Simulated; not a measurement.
# Rh2LuSi2, a composed functional: a self-consistent calculation at fixed positions

Program: an electronic-structure code (development build), plane waves with its own PAW datasets. The cell is strained, with displaced atoms. It was generated, and needn't be a real material.

## Input

Lengths are in Å, energies in eV and positions fractional. Keys for the starting density, mixing and convergence are left out.

```yaml
crystal:
  lattice:
    - [-0.040788, 4.038817, 0.029716]
    - [4.057947, -0.040788, 0.011662]
    - [1.994191, 1.962352, -4.954778]
  atoms:
    - { symbol: Rh, position: [0.776293, 0.285987, 0.483183] }
    - { symbol: Rh, position: [0.238228, 0.733653, 0.504979] }
    - { symbol: Lu, position: [0.997392, 0.984386, 0.983536] }
    - { symbol: Si, position: [0.377771, 0.377165, 0.272271] }
    - { symbol: Si, position: [0.657434, 0.640878, 0.707263] }
kpoints:
  mp_grid: { grid: [5, 5, 4], shift: [0.0, 0.5, 0.5] }
magnetization:
  spin_polarized: false
scf:
  occupations: { method: gaussian, width: 0.2652 }
  lower_state_search: "off"
hamiltonian:
  pseudopotentials: { kind: paw }
  xc: { exchange: r2scan, correlation: pbe }
basis:
  ecutwfc: 500
```

## Result

- Free energy: -28853.4843 eV per cell, -5770.6969 eV per atom (its zero depends on the PAW datasets)
- Energy extrapolated to zero smearing: -28853.4389 eV per cell
- Valence electrons: 67
- k-points at the start of the run: 50
- Spin: not polarised

Electrons near each atom are the smooth valence density's integral over a sphere (radii in Å: Rh 1.40, Lu 1.40, Si 1.40). The spheres may overlap, only waves up to 11 Å⁻¹ are summed, and the values aren't ionic charges.

| Atom | Electrons |
|---|---|
| Rh 1 | 16.87 |
| Rh 2 | 16.87 |
| Lu 3 | 22.74 |
| Si 4 | 4.10 |
| Si 5 | 4.24 |

Long-wave Fourier components of the smooth valence density, as its integral over the cell times exp(-iG·r), in electrons:

| h k l | d, Å | Re | Im |
|---|---|---|---|
| 0 0 1 | 4.975 | -8.28 | 1.08 |
| 0 1 0 | 3.765 | 12.5 | 2.31 |
| 1 0 0 | 3.761 | 20.0 | 0.45 |
| 0 1 1 | 3.749 | 19.1 | 3.79 |
| 1 0 1 | 3.722 | 15.5 | 2.42 |
| 1 -1 0 | 2.891 | -2.23 | -1.83 |
| 1 1 1 | 2.833 | -2.05 | 4.79 |
| 1 0 -1 | 2.582 | 13.1 | -1.27 |
| 0 1 -1 | 2.575 | 20.9 | -0.63 |
| 0 1 2 | 2.560 | 15.4 | 4.74 |
| 1 0 2 | 2.545 | 15.8 | 3.42 |
| 1 -1 -1 | 2.507 | 32.7 | -3.13 |
| 1 -1 1 | 2.493 | 32.8 | 1.30 |
| 0 0 2 | 2.487 | 31.3 | 4.28 |

This state isn't known to be the ground state.
